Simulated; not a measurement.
# Ga9K3, PBE: a self-consistent calculation at fixed positions

Program: an electronic-structure code (development build), plane waves with its own PAW datasets. The cell is a slab in vacuum. It was generated, and needn't be a real material.

## Input

Lengths are in Å, energies in eV and positions fractional. Keys for the starting density, mixing and convergence are left out.

```yaml
crystal:
  lattice:
    - [6.279329, 0.0, 0.0]
    - [3.119172, 8.056465, 0.0]
    - [0.0, 0.0, 15.209515]
  atoms:
    - { symbol: Ga, position: [0.68483, 0.176802, 0.001447] }
    - { symbol: Ga, position: [0.461159, 0.027431, 0.333895] }
    - { symbol: Ga, position: [0.846333, 0.511784, 0.368397] }
    - { symbol: Ga, position: [0.504628, 0.918601, 0.21145] }
    - { symbol: Ga, position: [0.325747, 0.785702, 0.286503] }
    - { symbol: Ga, position: [0.768715, 0.468711, 0.051531] }
    - { symbol: Ga, position: [0.863595, 0.798918, 0.300423] }
    - { symbol: Ga, position: [0.702614, 0.59704, 0.18299] }
    - { symbol: K, position: [0.24056, 0.398116, 0.170788] }
    - { symbol: K, position: [0.091742, 0.832798, 0.060144] }
    - { symbol: K, position: [0.880613, 0.175326, 0.20718] }
    - { symbol: Ga, position: [0.54095, 0.00579, 0.012387] }
kpoints:
  mp_grid: { grid: [3, 3, 1], shift: [0.5, 0.0, 0.0] }
magnetization:
  spin_polarized: false
scf:
  occupations: { method: fermi_dirac }
  lower_state_search: "off"
hamiltonian:
  pseudopotentials: { kind: paw }
  xc: pbe
basis:
  ecutwfc: 420
```

## Result

- Free energy: -38653.1079 eV per cell, -3221.0923 eV per atom (its zero depends on the PAW datasets)
- Energy extrapolated to zero smearing: -38652.9825 eV per cell
- Valence electrons: 144
- k-points at the start of the run: 5
- Spin: not polarised

Electrons near each atom are the smooth valence density's integral over a sphere (radii in Å: Ga 1.40, K 1.40). The spheres may overlap, only waves up to 11 Å⁻¹ are summed, and the values aren't ionic charges.

| Atom | Electrons |
|---|---|
| Ga 1 | 12.18 |
| Ga 2 | 12.19 |
| Ga 3 | 11.60 |
| Ga 4 | 12.57 |
| Ga 5 | 12.00 |
| Ga 6 | 11.87 |
| Ga 7 | 11.91 |
| Ga 8 | 12.09 |
| K 9 | 7.83 |
| K 10 | 7.84 |
| K 11 | 7.86 |
| Ga 12 | 12.15 |

Long-wave Fourier components of the smooth valence density, as its integral over the cell times exp(-iG·r), in electrons:

| h k l | d, Å | Re | Im |
|---|---|---|---|
| 0 0 1 | 15.210 | 38.4 | -93.4 |
| 0 1 0 | 8.056 | 13.8 | 16.5 |
| 0 0 2 | 7.605 | -18.0 | -5.18 |
| 0 1 1 | 7.119 | 30.7 | -18.1 |
| 0 1 -1 | 7.119 | -17.5 | -7.62 |
| 1 0 0 | 5.856 | -20.0 | 35.5 |
| 1 1 0 | 5.846 | -24.0 | -16.7 |
| 0 1 2 | 5.530 | -8.94 | -17.8 |
| 0 1 -2 | 5.530 | 5.39 | -37.1 |
| 1 0 1 | 5.465 | 2.82 | 27.6 |
| 1 0 -1 | 5.465 | -25.3 | 7.93 |
| 1 1 1 | 5.457 | -10.5 | 26.5 |
| 1 1 -1 | 5.457 | 29.1 | -15.5 |
| 0 0 3 | 5.070 | 37.3 | 6.77 |

This state isn't known to be the ground state.
